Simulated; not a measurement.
# F, a composed functional: a self-consistent calculation at fixed positions

Program: an electronic-structure code (development build), plane waves with its own PAW datasets. The system is an isolated atom, molecule or cluster in a periodic box.

## Input

Lengths are in Å, energies in eV and positions fractional. Keys for the starting density, mixing and convergence are left out.

```yaml
crystal:
  lattice:
    - [9.950907, 0.0, 0.0]
    - [0.0, 9.177107, 0.0]
    - [0.0, 0.0, 11.031717]
  atoms:
    - { symbol: F, position: [0.63162, 0.257314, 0.412913] }
kpoints:
  mp_grid: { grid: [1, 1, 1], shift: [0.0, 0.0, 0.0] }
magnetization:
  spin_polarized: false
scf:
  occupations: { method: fermi_dirac }
  lower_state_search: "off"
hamiltonian:
  pseudopotentials: { kind: paw }
  xc:
    exchange: { pbe: { weight: 1.0, kappa: 1.046, mu: 0.2693 } }
    correlation: { pbe: { weight: 1.0, beta: 0.0651 } }
basis:
  ecutwfc: 420
```

## Result

- Free energy: -810.0283 eV per cell, -810.0283 eV per atom (its zero depends on the PAW datasets)
- Energy extrapolated to zero smearing: -809.8932 eV per cell
- Valence electrons: 7
- k-points at the start of the run: 1
- Spin: not polarised

Electrons near each atom are the smooth valence density's integral over a sphere (radii in Å: F 0.96). The spheres may overlap, only waves up to 11 Å⁻¹ are summed, and the values aren't ionic charges.

| Atom | Electrons |
|---|---|
| F 1 | 6.24 |

Long-wave Fourier components of the smooth valence density, as its integral over the cell times exp(-iG·r), in electrons:

| h k l | d, Å | Re | Im |
|---|---|---|---|
| 0 0 1 | 11.032 | -5.84 | -3.56 |
| 1 0 0 | 9.951 | -4.61 | 5.01 |
| 0 1 0 | 9.177 | -0.31 | -6.76 |
| 1 0 1 | 7.389 | 6.39 | -1.84 |
| 1 0 -1 | 7.389 | 1.30 | -6.53 |
| 0 1 1 | 7.055 | -3.18 | 5.81 |
| 0 1 -1 | 7.055 | 3.70 | 5.49 |
| 1 1 0 | 6.746 | 5.05 | 4.23 |
| 1 -1 0 | 6.746 | -4.64 | -4.68 |
| 1 1 1 | 5.755 | -2.06 | -6.10 |
| 1 1 -1 | 5.755 | -6.37 | -0.97 |
| 1 -1 1 | 5.755 | 1.49 | 6.27 |
| 1 -1 -1 | 5.755 | 6.26 | 1.55 |
| 0 0 2 | 5.516 | 2.93 | 5.69 |

This state isn't known to be the ground state.
